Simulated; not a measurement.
# WCu2S4, r2SCAN +U with spin-orbit coupling: a self-consistent calculation at fixed positions

Program: an electronic-structure code (development build), plane waves with its own PAW datasets. The cell matches entry 7117863 of the Crystallography Open Database, at 0.982 times its volume per atom.

## Input

Lengths are in Å, energies in eV and positions fractional. Keys for the starting density, mixing and convergence are left out.

```yaml
crystal:
  lattice:
    - [0.0, 5.411642, 0.0]
    - [5.411642, 0.0, 0.0]
    - [2.705821, 2.705821, -5.004169]
  atoms:
    - { symbol: W, position: [0.0, 0.0, 0.0], spin: 1, spin_axis: [0.42952, 0.42952, -0.79437] }
    - { symbol: Cu, position: [0.0, 0.5, 0.0], spin: 1, spin_axis: [0.42952, 0.42952, -0.79437] }
    - { symbol: Cu, position: [0.5, 0.0, 0.0], spin: 1, spin_axis: [0.42952, 0.42952, -0.79437] }
    - { symbol: S, position: [0.357, 0.357, 0.7622] }
    - { symbol: S, position: [0.643, 0.1192, 0.2378] }
    - { symbol: S, position: [0.8808, 0.8808, 0.7622] }
    - { symbol: S, position: [0.1192, 0.643, 0.2378] }
kpoints:
  mp_grid: { grid: [4, 4, 4], shift: [0.0, 0.0, 0.0] }
magnetization:
  noncollinear: true
  spin_orbit: true
scf:
  occupations: { method: fermi_dirac }
hamiltonian:
  pseudopotentials: { kind: paw_fr }
  xc: r2scan
  hubbard:
    projectors: all-electron-ortho-atomic
    sites:
      - { species: Cu, l: d, u_eff: 5.2 }
      - { species: W, l: d, u_eff: 2.89 }
basis:
  ecutwfc: 500
```

## Result

- Free energy: -27252.8815 eV per cell, -3893.2688 eV per atom (its zero depends on the PAW datasets)
- Energy extrapolated to zero smearing: -27252.8815 eV per cell
- Valence electrons: 76
- k-points at the start of the run: 36
- Spin: spinor wavefunctions, with every site's spin moment under 0.01 μB

Electrons near each atom are the smooth valence density's integral over a sphere (radii in Å: W 1.40, Cu 1.40, S 1.32). The spheres may overlap, only waves up to 11 Å⁻¹ are summed, and the values aren't ionic charges.

| Atom | Electrons |
|---|---|
| W 1 | 13.14 |
| Cu 2 | 19.07 |
| Cu 3 | 19.07 |
| S 4 | 5.59 |
| S 5 | 5.59 |
| S 6 | 5.59 |
| S 7 | 5.59 |

Eigenvalues of the Hubbard occupation matrices (spin and orbital together):

- W 1 5d: 0.42 0.42 0.44 0.44 0.48 0.48 0.53 0.53 0.54 0.54
- Cu 2 3d: 0.96 0.96 0.97 0.97 0.98 0.98 0.99 0.99 0.99 0.99
- Cu 3 3d: 0.96 0.96 0.97 0.97 0.98 0.98 0.99 0.99 0.99 0.99

Long-wave Fourier components of the smooth valence density, as its integral over the cell times exp(-iG·r), in electrons:

| h k l | d, Å | Re | Im |
|---|---|---|---|
| 0 0 1 | 5.004 | 46.2 | 0.00 |
| 0 1 0 | 4.760 | 11.4 | 0.00 |
| 0 1 1 | 4.760 | 11.4 | 0.00 |
| 1 0 0 | 4.760 | 11.4 | 0.00 |
| 1 0 1 | 4.760 | 11.4 | 0.00 |
| 1 1 1 | 3.827 | -22.7 | 0.00 |
| 1 -1 0 | 3.827 | -22.7 | 0.00 |
| 1 1 0 | 3.040 | -22.0 | 10.6 |
| 1 1 2 | 3.040 | -22.0 | -10.6 |
| 1 -1 1 | 3.040 | -22.0 | 10.6 |
| 1 -1 -1 | 3.040 | -22.0 | -10.6 |
| 0 1 2 | 2.840 | 6.33 | 0.00 |
| 0 1 -1 | 2.840 | 6.33 | 0.00 |
| 1 0 2 | 2.840 | 6.33 | 0.00 |

This state isn't known to be the ground state.
